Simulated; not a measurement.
# F24V4Hf4, PBE: a self-consistent calculation at fixed positions

Program: an electronic-structure code (development build), plane waves with its own PAW datasets. The cell is a slab in vacuum. It was generated, and needn't be a real material.

## Input

Lengths are in Å, energies in eV and positions fractional. Keys for the starting density, mixing and convergence are left out.

```yaml
crystal:
  lattice:
    - [5.489497, 0.0, 0.0]
    - [2.797194, 4.698784, 0.0]
    - [0.0, 0.0, 34.2435982]
  atoms:
    - { symbol: F, position: [0.915408, 0.450058, 0.31446395] }
    - { symbol: F, position: [0.201338, 0.8644, 0.44755667] }
    - { symbol: F, position: [0.526791, 0.187819, 0.58322396] }
    - { symbol: F, position: [0.843605, 0.538185, 0.71996012] }
    - { symbol: F, position: [0.283485, 0.806642, 0.24890623] }
    - { symbol: F, position: [0.562623, 0.167596, 0.38332457] }
    - { symbol: F, position: [0.870179, 0.520083, 0.51961677] }
    - { symbol: F, position: [0.169146, 0.876152, 0.65170748] }
    - { symbol: F, position: [0.419794, 0.983144, 0.31523685] }
    - { symbol: F, position: [0.721145, 0.353773, 0.44674187] }
    - { symbol: F, position: [0.003751, 0.70041, 0.5849124] }
    - { symbol: F, position: [0.307419, 0.071952, 0.71883241] }
    - { symbol: F, position: [0.825107, 0.283027, 0.24822158] }
    - { symbol: F, position: [0.083216, 0.667833, 0.38159957] }
    - { symbol: F, position: [0.36286, 0.032881, 0.51711085] }
    - { symbol: F, position: [0.70049, 0.365558, 0.64908924] }
    - { symbol: F, position: [0.283145, 0.284018, 0.24839185] }
    - { symbol: F, position: [0.577379, 0.670067, 0.38389511] }
    - { symbol: F, position: [0.876362, 0.015096, 0.51262766] }
    - { symbol: F, position: [0.157839, 0.384767, 0.65130187] }
    - { symbol: F, position: [0.960917, 0.95662, 0.3150131] }
    - { symbol: F, position: [0.214431, 0.368064, 0.44845349] }
    - { symbol: F, position: [0.537808, 0.694004, 0.58203831] }
    - { symbol: F, position: [0.814898, 0.072501, 0.71714219] }
    - { symbol: V, position: [0.753072, 0.811975, 0.347155], spin: 2.0 }
    - { symbol: V, position: [0.047542, 0.191574, 0.48371554], spin: -2.0 }
    - { symbol: V, position: [0.365401, 0.518302, 0.61673338], spin: 2.0 }
    - { symbol: V, position: [0.646244, 0.908026, 0.75177842], spin: -2.0 }
    - { symbol: Hf, position: [0.133493, 0.130426, 0.28094472] }
    - { symbol: Hf, position: [0.399358, 0.49109, 0.41678496] }
    - { symbol: Hf, position: [0.708471, 0.849312, 0.55255119] }
    - { symbol: Hf, position: [0.975608, 0.213579, 0.68662453] }
kpoints:
  mp_grid: { grid: [4, 4, 1], shift: [0.0, 0.0, 0.0] }
magnetization:
  spin_polarized: true
scf:
  occupations: { method: fermi_dirac }
hamiltonian:
  pseudopotentials: { kind: paw }
  xc: pbe
efield:
  axis: 3
  dipole_correction: true
  amplitude: -0.15
basis:
  ecutwfc: 420
```

## Result

- Free energy: -93961.7979 eV per cell, -2936.3062 eV per atom (its zero depends on the PAW datasets)
- Energy extrapolated to zero smearing: -93961.6173 eV per cell
- Valence electrons: 324
- k-points at the start of the run: 10
- Spin: collinear

Electrons near each atom are the smooth valence density's integral over a sphere (radii in Å: F 0.96, V 1.40, Hf 1.40). The spheres may overlap, only waves up to 11 Å⁻¹ are summed, and the values aren't ionic charges. The spin moments are the program's own, from other spheres that don't overlap.

| Atom | Electrons | Spin moment, μB |
|---|---|---|
| F 1 | 6.80 | 0.01 |
| F 2 | 6.78 | -0.01 |
| F 3 | 6.84 | 0.01 |
| F 4 | 6.81 | -0.02 |
| F 5 | 6.71 | -0.07 |
| F 6 | 6.80 | 0.00 |
| F 7 | 6.83 | -0.01 |
| F 8 | 6.78 | 0.01 |
| F 9 | 6.92 | 0.01 |
| F 10 | 6.87 | -0.01 |
| F 11 | 6.91 | 0.00 |
| F 12 | 6.83 | -0.02 |
| F 13 | 6.75 | -0.07 |
| F 14 | 6.83 | 0.01 |
| F 15 | 6.81 | -0.01 |
| F 16 | 6.89 | 0.01 |
| F 17 | 6.77 | -0.02 |
| F 18 | 6.78 | 0.01 |
| F 19 | 6.77 | -0.01 |
| F 20 | 6.77 | 0.01 |
| F 21 | 6.76 | 0.00 |
| F 22 | 6.86 | -0.01 |
| F 23 | 6.85 | 0.01 |
| F 24 | 6.91 | -0.01 |
| V 25 | 12.54 | 1.68 |
| V 26 | 12.95 | -1.94 |
| V 27 | 12.70 | 2.06 |
| V 28 | 12.14 | -2.32 |
| Hf 29 | 25.92 | 0.00 |
| Hf 30 | 25.28 | 0.00 |
| Hf 31 | 25.38 | 0.00 |
| Hf 32 | 25.49 | -0.01 |

Long-wave Fourier components of the smooth valence density, as its integral over the cell times exp(-iG·r), in electrons:

| h k l | d, Å | Re | Im |
|---|---|---|---|
| 0 0 1 | 34.244 | -190 | -7.27 |
| 0 0 2 | 17.122 | -23.6 | -1.94 |
| 0 0 3 | 11.415 | 61.4 | 8.20 |
| 0 0 4 | 8.561 | 23.8 | 4.02 |
| 0 0 5 | 6.849 | -34.4 | -9.80 |
| 0 0 6 | 5.707 | -32.9 | -10.6 |
| 0 0 7 | 4.892 | 51.1 | 29.6 |
| 1 1 0 | 4.763 | -8.45 | -27.1 |
| 1 1 1 | 4.718 | -4.60 | -10.4 |
| 1 1 -1 | 4.718 | 7.77 | 3.49 |
| 1 0 0 | 4.717 | 19.2 | 1.11 |
| 0 1 0 | 4.699 | 20.9 | -22.6 |
| 1 0 1 | 4.673 | -33.3 | -2.52 |
| 1 0 -1 | 4.673 | 36.0 | -7.41 |

This state isn't known to be the ground state.
